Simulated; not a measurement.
# Ni2O6Y2, PBE: a self-consistent calculation at fixed positions

Program: an electronic-structure code (development build), plane waves with its own PAW datasets. The cell is a known structure type with other elements put in, at an estimated volume. It was generated, and needn't be a real material.

## Input

Lengths are in Å, energies in eV and positions fractional. Keys for the starting density, mixing and convergence are left out.

```yaml
crystal:
  lattice:
    - [3.93694584, 0.0, 0.0]
    - [0.0, 3.93694584, 0.0]
    - [0.0, 0.0, 7.87389168]
  atoms:
    - { symbol: Ni, position: [0.0, 0.0, 0.0], spin: 2.0 }
    - { symbol: Ni, position: [0.0, 0.0, 0.5], spin: 2.0 }
    - { symbol: O, position: [0.5, 0.0, 0.0] }
    - { symbol: O, position: [0.5, 0.0, 0.5] }
    - { symbol: O, position: [0.0, 0.5, 0.0] }
    - { symbol: O, position: [0.0, 0.5, 0.5] }
    - { symbol: O, position: [0.0, 0.0, 0.25] }
    - { symbol: O, position: [0.0, 0.0, 0.75] }
    - { symbol: "Y", position: [0.5, 0.5, 0.25] }
    - { symbol: "Y", position: [0.5, 0.5, 0.75] }
kpoints:
  mp_grid: { grid: [5, 5, 3], shift: [0.0, 0.0, 0.5] }
magnetization:
  spin_polarized: true
scf:
  occupations: { method: gaussian, width: 0.0298 }
hamiltonian:
  pseudopotentials: { kind: paw }
  xc: pbe
basis:
  ecutwfc: 420
```

## Result

- Free energy: -22785.1467 eV per cell, -2278.5147 eV per atom (its zero depends on the PAW datasets)
- Energy extrapolated to zero smearing: -22785.1463 eV per cell
- Valence electrons: 94
- k-points at the start of the run: 12
- Spin: collinear
- Total spin moment of the cell: about 0.5 μB

Electrons near each atom are the smooth valence density's integral over a sphere (radii in Å: Ni 1.38, O 0.95, Y 1.40). The spheres may overlap, only waves up to 11 Å⁻¹ are summed, and the values aren't ionic charges. The spin moments are the program's own, from other spheres that don't overlap.

| Atom | Electrons | Spin moment, μB |
|---|---|---|
| Ni 1 | 18.25 | 0.23 |
| Ni 2 | 18.25 | 0.23 |
| O 3 | 5.60 | 0.00 |
| O 4 | 5.60 | 0.00 |
| O 5 | 5.60 | 0.00 |
| O 6 | 5.60 | 0.00 |
| O 7 | 5.60 | 0.01 |
| O 8 | 5.60 | 0.01 |
| Y 9 | 8.48 | 0.00 |
| Y 10 | 8.48 | 0.00 |

Long-wave Fourier components of the smooth valence density, as the integral over the cell of the density times exp(-iG·r), in electrons:

| h k l | d, Å | Re | Im |
|---|---|---|---|
| 0 0 2 | 3.937 | 26.8 | 0.00 |
| 0 1 0 | 3.937 | 26.8 | 0.00 |
| 1 0 0 | 3.937 | 26.8 | 0.00 |
| 0 1 2 | 2.784 | 26.8 | 0.00 |
| 0 1 -2 | 2.784 | 26.8 | 0.00 |
| 1 0 2 | 2.784 | 26.8 | 0.00 |
| 1 0 -2 | 2.784 | 26.8 | 0.00 |
| 1 1 0 | 2.784 | 26.8 | 0.00 |
| 1 -1 0 | 2.784 | 26.8 | 0.00 |
| 1 1 2 | 2.273 | -5.25 | 0.00 |
| 1 1 -2 | 2.273 | -5.25 | 0.00 |
| 1 -1 2 | 2.273 | -5.25 | 0.00 |
| 1 -1 -2 | 2.273 | -5.25 | 0.00 |
| 0 0 4 | 1.968 | 43.5 | 0.00 |

This state isn't known to be the ground state.
